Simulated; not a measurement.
# Li9Se4, LDA: a self-consistent calculation at fixed positions

Program: an electronic-structure code (development build), plane waves with its own PAW datasets. The cell is a known structure type with other elements put in, at an estimated volume. It was generated, and needn't be a real material.

## Input

Lengths are in Å, energies in eV and positions fractional. Keys for the starting density, mixing and convergence are left out.

```yaml
crystal:
  lattice:
    - [0.0, 4.841868, 0.0]
    - [-8.5344, -2.420934, 5.567039]
    - [1.773511, 0.0, 5.567039]
  atoms:
    - { symbol: Li, position: [0.7674, 0.5348, 0.8432] }
    - { symbol: Li, position: [0.2326, 0.4652, 0.1568] }
    - { symbol: Se, position: [0.8495, 0.699, 0.214] }
    - { symbol: Se, position: [0.1505, 0.301, 0.786] }
    - { symbol: Li, position: [0.9137, 0.8274, 0.6416] }
    - { symbol: Li, position: [0.0863, 0.1726, 0.3584] }
    - { symbol: Li, position: [0.5436, 0.0872, 0.6738] }
    - { symbol: Li, position: [0.4564, 0.9128, 0.3262] }
    - { symbol: Se, position: [0.6147, 0.2294, 0.0642] }
    - { symbol: Se, position: [0.3853, 0.7706, 0.9358] }
    - { symbol: Li, position: [0.692, 0.384, 0.472] }
    - { symbol: Li, position: [0.308, 0.616, 0.528] }
    - { symbol: Li, position: [0.0, 0.0, 0.0] }
kpoints:
  mp_grid: { grid: [4, 2, 3], shift: [0.0, 0.5, 0.0] }
magnetization:
  spin_polarized: false
scf:
  occupations: { method: gaussian, width: 0.1116 }
  lower_state_search: "off"
hamiltonian:
  pseudopotentials: { kind: paw }
  xc: lda
basis:
  ecutwfc: 420
```

## Result

- Free energy: -23353.4707 eV per cell, -1796.4208 eV per atom (its zero depends on the PAW datasets)
- Energy extrapolated to zero smearing: -23353.4591 eV per cell
- Valence electrons: 91
- k-points at the start of the run: 12
- Spin: not polarised

Electrons near each atom are the smooth valence density's integral over a sphere (radii in Å: Li 1.40, Se 1.40). The spheres may overlap, only waves up to 11 Å⁻¹ are summed, and the values aren't ionic charges.

| Atom | Electrons |
|---|---|
| Li 1 | 2.35 |
| Li 2 | 2.35 |
| Se 3 | 14.83 |
| Se 4 | 14.83 |
| Li 5 | 2.46 |
| Li 6 | 2.46 |
| Li 7 | 2.37 |
| Li 8 | 2.37 |
| Se 9 | 14.83 |
| Se 10 | 14.83 |
| Li 11 | 2.43 |
| Li 12 | 2.43 |
| Li 13 | 2.36 |

Long-wave Fourier components of the smooth valence density, as its integral over the cell times exp(-iG·r), in electrons:

| h k l | d, Å | Re | Im |
|---|---|---|---|
| 0 1 0 | 9.822 | -5.14 | 0.00 |
| 0 0 1 | 5.632 | 27.4 | 0.00 |
| 0 1 1 | 5.567 | 14.0 | 0.00 |
| 0 2 0 | 4.911 | -42.2 | 0.00 |
| 1 0 0 | 4.701 | -3.80 | 0.00 |
| 1 -1 0 | 4.701 | -3.80 | 0.00 |
| 0 1 -1 | 4.405 | -10.5 | 0.00 |
| 0 2 1 | 4.314 | -38.9 | 0.00 |
| 1 1 0 | 3.893 | -8.60 | 0.00 |
| 1 -2 0 | 3.893 | -8.60 | 0.00 |
| 1 0 1 | 3.728 | 10.1 | 0.00 |
| 1 -1 -1 | 3.728 | 10.1 | 0.00 |
| 1 0 -1 | 3.501 | -30.4 | 0.00 |
| 1 -1 1 | 3.501 | -30.4 | 0.00 |

This state isn't known to be the ground state.
